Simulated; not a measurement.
# Ge2Ti2Y2, PBE: a self-consistent calculation at fixed positions

Program: an electronic-structure code (development build), plane waves with its own PAW datasets. The cell is disordered. It was generated, and needn't be a real material.

## Input

Lengths are in Å, energies in eV and positions fractional. Keys for the starting density, mixing and convergence are left out.

```yaml
crystal:
  lattice:
    - [5.57762, 0.38753, -0.641107]
    - [-1.489602, 4.071597, 0.042829]
    - [0.408009, 1.22136, 5.918042]
  atoms:
    - { symbol: Ge, position: [0.47894, 0.350278, 0.162642] }
    - { symbol: Ge, position: [0.579329, 0.923557, 0.008035] }
    - { symbol: Ti, position: [0.353623, 0.883615, 0.520638] }
    - { symbol: Ti, position: [0.689275, 0.48329, 0.720072] }
    - { symbol: "Y", position: [0.898891, 0.188288, 0.369615] }
    - { symbol: "Y", position: [0.086844, 0.995011, 0.922841] }
kpoints:
  mp_grid: { grid: [4, 5, 3], shift: [0.5, 0.5, 0.5] }
magnetization:
  spin_polarized: false
scf:
  occupations: { method: fermi_dirac }
  lower_state_search: "off"
hamiltonian:
  pseudopotentials: { kind: paw }
  xc: pbe
basis:
  ecutwfc: 420
```

## Result

- Free energy: -21285.7865 eV per cell, -3547.6311 eV per atom (its zero depends on the PAW datasets)
- Energy extrapolated to zero smearing: -21285.6492 eV per cell
- Valence electrons: 74
- k-points at the start of the run: 30
- Spin: not polarised

Electrons near each atom are the smooth valence density's integral over a sphere (radii in Å: Ge 1.40, Ti 1.40, Y 1.40). The spheres may overlap, only waves up to 11 Å⁻¹ are summed, and the values aren't ionic charges.

| Atom | Electrons |
|---|---|
| Ge 1 | 13.17 |
| Ge 2 | 13.22 |
| Ti 3 | 10.65 |
| Ti 4 | 10.68 |
| Y 5 | 8.92 |
| Y 6 | 8.95 |

Long-wave Fourier components of the smooth valence density, as its integral over the cell times exp(-iG·r), in electrons:

| h k l | d, Å | Re | Im |
|---|---|---|---|
| 0 0 1 | 5.961 | 8.59 | -2.10 |
| 1 0 0 | 5.407 | -18.8 | 6.21 |
| 0 1 0 | 4.102 | 11.0 | -5.28 |
| 1 0 1 | 4.043 | -11.6 | 8.69 |
| 1 0 -1 | 3.967 | -4.79 | -0.74 |
| 1 -1 0 | 3.814 | -0.64 | -5.93 |
| 0 1 1 | 3.693 | -5.84 | -1.99 |
| 1 -1 -1 | 3.454 | 3.26 | 2.06 |
| 0 1 -1 | 3.134 | 15.3 | 0.24 |
| 1 -1 1 | 3.016 | 16.1 | -0.36 |
| 0 0 2 | 2.981 | 8.05 | -4.62 |
| 1 1 0 | 2.905 | 7.52 | -9.68 |
| 1 1 1 | 2.761 | 5.80 | 10.5 |
| 2 0 0 | 2.703 | 10.5 | -3.15 |

This state isn't known to be the ground state.
